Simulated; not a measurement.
# AuSm, a composed functional +U: a self-consistent calculation at fixed positions

Program: an electronic-structure code (development build), plane waves with its own PAW datasets. The cell is a known structure type with other elements put in, at an estimated volume. It was generated, and needn't be a real material.

## Input

Lengths are in Å, energies in eV and positions fractional. Keys for the starting density, mixing and convergence are left out.

```yaml
crystal:
  lattice:
    - [1.655199, 2.866888, 0.0]
    - [-1.655199, 2.866888, 0.0]
    - [0.0, 0.0, 5.494587]
  atoms:
    - { symbol: Au, position: [0.0, 0.0, 0.0] }
    - { symbol: Sm, position: [0.3333, 0.3334, 0.5] }
kpoints:
  mp_grid: { grid: [6, 6, 4], shift: [0.0, 0.0, 0.5] }
magnetization:
  spin_polarized: false
scf:
  occupations: { method: fermi_dirac }
hamiltonian:
  pseudopotentials: { kind: paw }
  xc: { exchange: r2scan, correlation: pbesol }
  hubbard: { projectors: atomic, sites: [{ species: Sm, l: f, u_eff: 2.79 }] }
basis:
  ecutwfc: 500
```

## Result

- Free energy: -21441.4042 eV per cell, -10720.7021 eV per atom (its zero depends on the PAW datasets)
- Energy extrapolated to zero smearing: -21441.3641 eV per cell
- Valence electrons: 35
- k-points at the start of the run: 72 (the crystal's symmetry wasn't imposed)
- Spin: not polarised

Electrons near each atom are the smooth valence density's integral over a sphere (radii in Å: Au 1.40, Sm 1.40). The spheres may overlap, only waves up to 11 Å⁻¹ are summed, and the values aren't ionic charges.

| Atom | Electrons |
|---|---|
| Au 1 | 17.75 |
| Sm 2 | 13.86 |

Eigenvalues of the Hubbard occupation matrices (for one spin):

- Sm 2 4f: 0.00 0.00 0.00 0.00 0.94 0.97 0.97

Long-wave Fourier components of the smooth valence density, as its integral over the cell times exp(-iG·r), in electrons:

| h k l | d, Å | Re | Im |
|---|---|---|---|
| 0 0 1 | 5.495 | 3.50 | 0.00 |
| 0 1 0 | 2.867 | 7.13 | -7.22 |
| 1 0 0 | 2.867 | 7.14 | -7.23 |
| 1 1 0 | 2.867 | 7.14 | 7.23 |
| 0 0 2 | 2.747 | 18.9 | 0.00 |
| 0 1 1 | 2.542 | 13.6 | 6.35 |
| 0 1 -1 | 2.542 | 13.6 | 6.35 |
| 1 0 1 | 2.542 | 13.6 | 6.36 |
| 1 0 -1 | 2.542 | 13.6 | 6.36 |
| 1 1 1 | 2.542 | 13.6 | -6.36 |
| 1 1 -1 | 2.542 | 13.6 | -6.36 |
| 0 1 2 | 1.984 | 4.40 | -4.44 |
| 0 1 -2 | 1.984 | 4.40 | -4.44 |
| 1 0 2 | 1.984 | 4.40 | -4.44 |

This state isn't known to be the ground state.
